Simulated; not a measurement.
# H6Cs2Be2, PBE: a self-consistent calculation at fixed positions

Program: an electronic-structure code (development build), plane waves with its own PAW datasets. The cell is strained, with displaced atoms. It was generated, and needn't be a real material.

## Input

Lengths are in Å, energies in eV and positions fractional. Keys for the starting density, mixing and convergence are left out.

```yaml
crystal:
  lattice:
    - [4.975015, -0.083015, -0.006403]
    - [-0.09668, 5.858866, -0.03266]
    - [-2.371856, -0.001637, 7.221561]
  atoms:
    - { symbol: H, position: [0.914875, 0.245104, 0.638177] }
    - { symbol: H, position: [0.071353, 0.753472, 0.356249] }
    - { symbol: Cs, position: [0.179551, 0.753953, 0.78627] }
    - { symbol: Cs, position: [0.773433, 0.236727, 0.238454] }
    - { symbol: H, position: [0.669015, 0.47216, 0.841911] }
    - { symbol: H, position: [0.291262, 0.938071, 0.172129] }
    - { symbol: H, position: [0.30041, 0.532962, 0.181149] }
    - { symbol: H, position: [0.683014, 0.053359, 0.828931] }
    - { symbol: Be, position: [0.750889, 0.247873, 0.772679] }
    - { symbol: Be, position: [0.244087, 0.771002, 0.221107] }
kpoints:
  mp_grid: { grid: [4, 3, 3], shift: [0.0, 0.0, 0.0] }
magnetization:
  spin_polarized: false
scf:
  occupations: { method: fermi_dirac }
  lower_state_search: "off"
hamiltonian:
  pseudopotentials: { kind: paw }
  xc: pbe
basis:
  ecutwfc: 420
```

## Result

- Free energy: -11622.1805 eV per cell, -1162.2180 eV per atom (its zero depends on the PAW datasets)
- Energy extrapolated to zero smearing: -11622.1805 eV per cell
- Valence electrons: 28
- k-points at the start of the run: 19
- Spin: not polarised

Electrons near each atom are the smooth valence density's integral over a sphere (radii in Å: H 0.66, Cs 1.40, Be 1.31). The spheres may overlap, only waves up to 11 Å⁻¹ are summed, and the values aren't ionic charges.

| Atom | Electrons |
|---|---|
| H 1 | 0.67 |
| H 2 | 0.66 |
| Cs 3 | 6.69 |
| Cs 4 | 6.69 |
| H 5 | 0.66 |
| H 6 | 0.85 |
| H 7 | 0.68 |
| H 8 | 0.75 |
| Be 9 | 2.17 |
| Be 10 | 2.43 |

Long-wave Fourier components of the smooth valence density, as its integral over the cell times exp(-iG·r), in electrons:

| h k l | d, Å | Re | Im |
|---|---|---|---|
| 0 0 1 | 7.218 | 3.32 | -0.27 |
| 0 1 0 | 5.856 | 0.82 | 0.13 |
| 1 0 0 | 4.722 | 3.58 | 0.41 |
| 1 0 -1 | 4.681 | -5.37 | -1.91 |
| 0 1 -1 | 4.573 | 5.95 | 1.26 |
| 0 1 1 | 4.523 | -5.88 | 0.53 |
| 1 -1 0 | 3.741 | -11.4 | -1.17 |
| 1 -1 -1 | 3.706 | -3.02 | -0.98 |
| 1 1 0 | 3.615 | 11.6 | 1.47 |
| 0 0 2 | 3.609 | -11.7 | 1.26 |
| 1 1 -1 | 3.608 | 2.42 | 0.81 |
| 1 0 1 | 3.483 | 0.83 | 0.20 |
| 1 0 -2 | 3.433 | -1.45 | -0.76 |
| 0 1 -2 | 3.088 | 1.80 | 0.31 |

This state isn't known to be the ground state.
